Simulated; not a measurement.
# Cu2ZnSnS4, BLYP +U: a self-consistent calculation at fixed positions

Program: an electronic-structure code (development build), plane waves with its own PAW datasets. The cell is strained, with displaced atoms. It was generated, and needn't be a real material.

## Input

Lengths are in Å, energies in eV and positions fractional. Keys for the starting density, mixing and convergence are left out.

```yaml
crystal:
  lattice:
    - [-0.042951, 5.274826, -0.008058]
    - [5.36123, -0.042951, -0.04956]
    - [2.708614, 2.623981, -5.281265]
  atoms:
    - { symbol: Cu, position: [0.003217, 0.056792, 0.994968] }
    - { symbol: Cu, position: [0.701833, 0.187199, 0.55322] }
    - { symbol: Zn, position: [0.277838, 0.776603, 0.481049] }
    - { symbol: Sn, position: [0.510876, 0.529475, 0.980033] }
    - { symbol: S, position: [0.378538, 0.917248, 0.757263] }
    - { symbol: S, position: [0.104758, 0.13853, 0.274765] }
    - { symbol: S, position: [0.894858, 0.335221, 0.762184] }
    - { symbol: S, position: [0.691854, 0.68913, 0.18882] }
kpoints:
  mp_grid: { grid: [4, 4, 4], shift: [0.5, 0.0, 0.0] }
magnetization:
  spin_polarized: false
scf:
  occupations: { method: methfessel_paxton, width: 0.0199 }
  lower_state_search: "off"
hamiltonian:
  pseudopotentials: { kind: paw }
  xc: blyp
  hubbard:
    projectors: all-electron-ortho-atomic
    sites: [{ species: Cu, l: d, u_eff: 4.4 }]
basis:
  ecutwfc: 420
```

## Result

- Free energy: -26263.0896 eV per cell, -3282.8862 eV per atom (its zero depends on the PAW datasets)
- Energy extrapolated to zero smearing: -26263.0896 eV per cell
- Valence electrons: 88
- k-points at the start of the run: 32
- Spin: not polarised

Electrons near each atom are the smooth valence density's integral over a sphere (radii in Å: Cu 1.40, Zn 1.40, Sn 1.40, S 1.32). The spheres may overlap, only waves up to 11 Å⁻¹ are summed, and the values aren't ionic charges.

| Atom | Electrons |
|---|---|
| Cu 1 | 19.58 |
| Cu 2 | 19.39 |
| Zn 3 | 11.32 |
| Sn 4 | 12.54 |
| S 5 | 6.23 |
| S 6 | 5.54 |
| S 7 | 5.81 |
| S 8 | 5.60 |

Eigenvalues of the Hubbard occupation matrices (for one spin):

- Cu 1 3d: 0.97 0.98 0.98 0.98 0.99
- Cu 2 3d: 0.96 0.97 0.98 0.99 0.99

Long-wave Fourier components of the smooth valence density, as its integral over the cell times exp(-iG·r), in electrons:

| h k l | d, Å | Re | Im |
|---|---|---|---|
| 0 0 1 | 5.252 | 3.36 | 6.72 |
| 0 1 1 | 4.811 | 4.74 | 4.16 |
| 0 1 0 | 4.739 | 16.1 | -10.4 |
| 1 0 1 | 4.720 | 6.65 | -6.82 |
| 1 0 0 | 4.707 | 1.53 | 7.63 |
| 1 -1 0 | 3.790 | -0.52 | 9.06 |
| 1 1 1 | 3.729 | 0.51 | -9.25 |
| 1 -1 -1 | 3.089 | 45.4 | 17.5 |
| 1 1 2 | 3.063 | 47.4 | 5.75 |
| 1 -1 1 | 3.058 | 44.0 | -8.41 |
| 1 1 0 | 3.019 | 38.4 | -10.7 |
| 0 1 2 | 2.957 | 2.10 | -8.15 |
| 1 0 2 | 2.921 | 13.0 | 5.75 |
| 1 0 -1 | 2.913 | 16.2 | -0.72 |

This state isn't known to be the ground state.
